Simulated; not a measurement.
# La2Pd2K2N6, a composed functional: a self-consistent calculation at fixed positions

Program: an electronic-structure code (development build), plane waves with its own PAW datasets. The cell is disordered. It was generated, and needn't be a real material.

## Input

Lengths are in Å, energies in eV and positions fractional. Keys for the starting density, mixing and convergence are left out.

```yaml
crystal:
  lattice:
    - [5.982659, -0.215615, -0.46673]
    - [-0.921843, 5.989208, 0.697363]
    - [0.755509, 1.359453, 6.131209]
  atoms:
    - { symbol: La, position: [0.215112, 0.024219, 0.851988] }
    - { symbol: La, position: [0.903197, 0.647969, 0.609087] }
    - { symbol: Pd, position: [0.040772, 0.392276, 0.276252] }
    - { symbol: Pd, position: [0.866678, 0.01655, 0.179451] }
    - { symbol: K, position: [0.728082, 0.094866, 0.676348] }
    - { symbol: K, position: [0.546719, 0.481808, 0.253854] }
    - { symbol: "N", position: [0.188468, 0.898561, 0.271738] }
    - { symbol: "N", position: [0.659497, 0.256079, 0.000304] }
    - { symbol: "N", position: [0.306631, 0.894655, 0.520027] }
    - { symbol: "N", position: [0.467143, 0.673953, 0.548753] }
    - { symbol: "N", position: [0.284062, 0.641034, 0.787024] }
    - { symbol: "N", position: [0.556674, 0.966206, 0.361967] }
kpoints:
  mp_grid: { grid: [3, 3, 3], shift: [0.0, 0.5, 0.0] }
magnetization:
  spin_polarized: false
scf:
  occupations: { method: fermi_dirac }
  lower_state_search: "off"
hamiltonian:
  pseudopotentials: { kind: paw }
  xc:
    exchange: { pbe: { weight: 1.0, kappa: 0.847, mu: 0.1345 } }
    correlation: pbesol
basis:
  ecutwfc: 420
```

## Result

- Free energy: -31481.5217 eV per cell, -2623.4601 eV per atom (its zero depends on the PAW datasets)
- Energy extrapolated to zero smearing: -31481.4056 eV per cell
- Valence electrons: 106
- k-points at the start of the run: 14
- Spin: not polarised

Electrons near each atom are the smooth valence density's integral over a sphere (radii in Å: La 1.40, Pd 1.40, K 1.40, N 1.02). The spheres may overlap, only waves up to 11 Å⁻¹ are summed, and the values aren't ionic charges.

| Atom | Electrons |
|---|---|
| La 1 | 8.26 |
| La 2 | 8.29 |
| Pd 3 | 17.11 |
| Pd 4 | 17.46 |
| K 5 | 8.06 |
| K 6 | 7.95 |
| N 7 | 4.56 |
| N 8 | 4.46 |
| N 9 | 4.73 |
| N 10 | 4.61 |
| N 11 | 4.55 |
| N 12 | 4.63 |

Long-wave Fourier components of the smooth valence density, as its integral over the cell times exp(-iG·r), in electrons:

| h k l | d, Å | Re | Im |
|---|---|---|---|
| 0 0 1 | 5.995 | -7.21 | -21.1 |
| 1 0 0 | 5.859 | 14.5 | 5.77 |
| 0 1 0 | 5.674 | 11.5 | -2.21 |
| 0 1 1 | 4.985 | -4.23 | -9.73 |
| 1 -1 0 | 4.603 | -9.46 | 13.9 |
| 1 0 1 | 4.421 | 10.9 | -11.2 |
| 1 -1 -1 | 4.011 | -8.07 | 4.25 |
| 1 0 -1 | 3.992 | -2.61 | 15.9 |
| 1 1 0 | 3.697 | 11.4 | -0.15 |
| 1 1 1 | 3.614 | 9.99 | 6.98 |
| 0 1 -1 | 3.592 | 16.6 | -13.2 |
| 1 -1 1 | 3.374 | 22.0 | -7.47 |
| 0 1 2 | 3.085 | 5.19 | 0.94 |
| 0 0 2 | 2.998 | -24.2 | -5.95 |

This state isn't known to be the ground state.
